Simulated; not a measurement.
# YCd, PBE: a self-consistent calculation at fixed positions

Program: an electronic-structure code (development build), plane waves with its own PAW datasets. The cell is a known structure type with other elements put in, then strained and with its atoms displaced. It was generated, and needn't be a real material.

## Input

Lengths are in Å, energies in eV and positions fractional. Keys for the starting density, mixing and convergence are left out.

```yaml
crystal:
  lattice:
    - [3.618189, 0.020041, 0.06682]
    - [0.020041, 3.748553, -0.077399]
    - [0.068779, -0.079669, 3.783897]
  atoms:
    - { symbol: "Y", position: [0.477822, 0.577189, 0.540825] }
    - { symbol: Cd, position: [0.042597, 0.004693, 0.983244] }
kpoints:
  mp_grid: { grid: [5, 5, 5], shift: [0.5, 0.5, 0.0] }
magnetization:
  spin_polarized: false
scf:
  occupations: { method: fermi_dirac }
  lower_state_search: "off"
hamiltonian:
  pseudopotentials: { kind: paw }
  xc: pbe
basis:
  ecutwfc: 420
```

## Result

- Free energy: -12103.4657 eV per cell, -6051.7328 eV per atom (its zero depends on the PAW datasets)
- Energy extrapolated to zero smearing: -12103.4335 eV per cell
- Valence electrons: 31
- k-points at the start of the run: 63
- Spin: not polarised

Electrons near each atom are the smooth valence density's integral over a sphere (radii in Å: Y 1.40, Cd 1.40). The spheres may overlap, only waves up to 11 Å⁻¹ are summed, and the values aren't ionic charges.

| Atom | Electrons |
|---|---|
| Y 1 | 8.87 |
| Cd 2 | 18.89 |

Long-wave Fourier components of the smooth valence density, as the integral over the cell of the density times exp(-iG·r), in electrons:

| h k l | d, Å | Re | Im |
|---|---|---|---|
| 0 0 1 | 3.780 | 8.97 | 3.32 |
| 0 1 0 | 3.746 | 9.57 | 2.62 |
| 1 0 0 | 3.616 | 8.28 | -4.89 |
| 0 1 -1 | 2.718 | 16.8 | -2.72 |
| 1 0 1 | 2.663 | 16.6 | -2.50 |
| 1 1 0 | 2.618 | 15.7 | -5.03 |
| 0 1 1 | 2.606 | 15.2 | -2.00 |
| 1 -1 0 | 2.586 | 15.1 | -0.34 |
| 1 0 -1 | 2.566 | 15.0 | -2.72 |
| 1 -1 1 | 2.192 | 6.86 | -2.60 |
| 1 1 -1 | 2.154 | 5.85 | -3.62 |
| 1 1 1 | 2.149 | 7.02 | -0.01 |
| 1 -1 -1 | 2.081 | 7.00 | -5.66 |
| 0 0 2 | 1.890 | 10.6 | 0.55 |

This state isn't known to be the ground state.
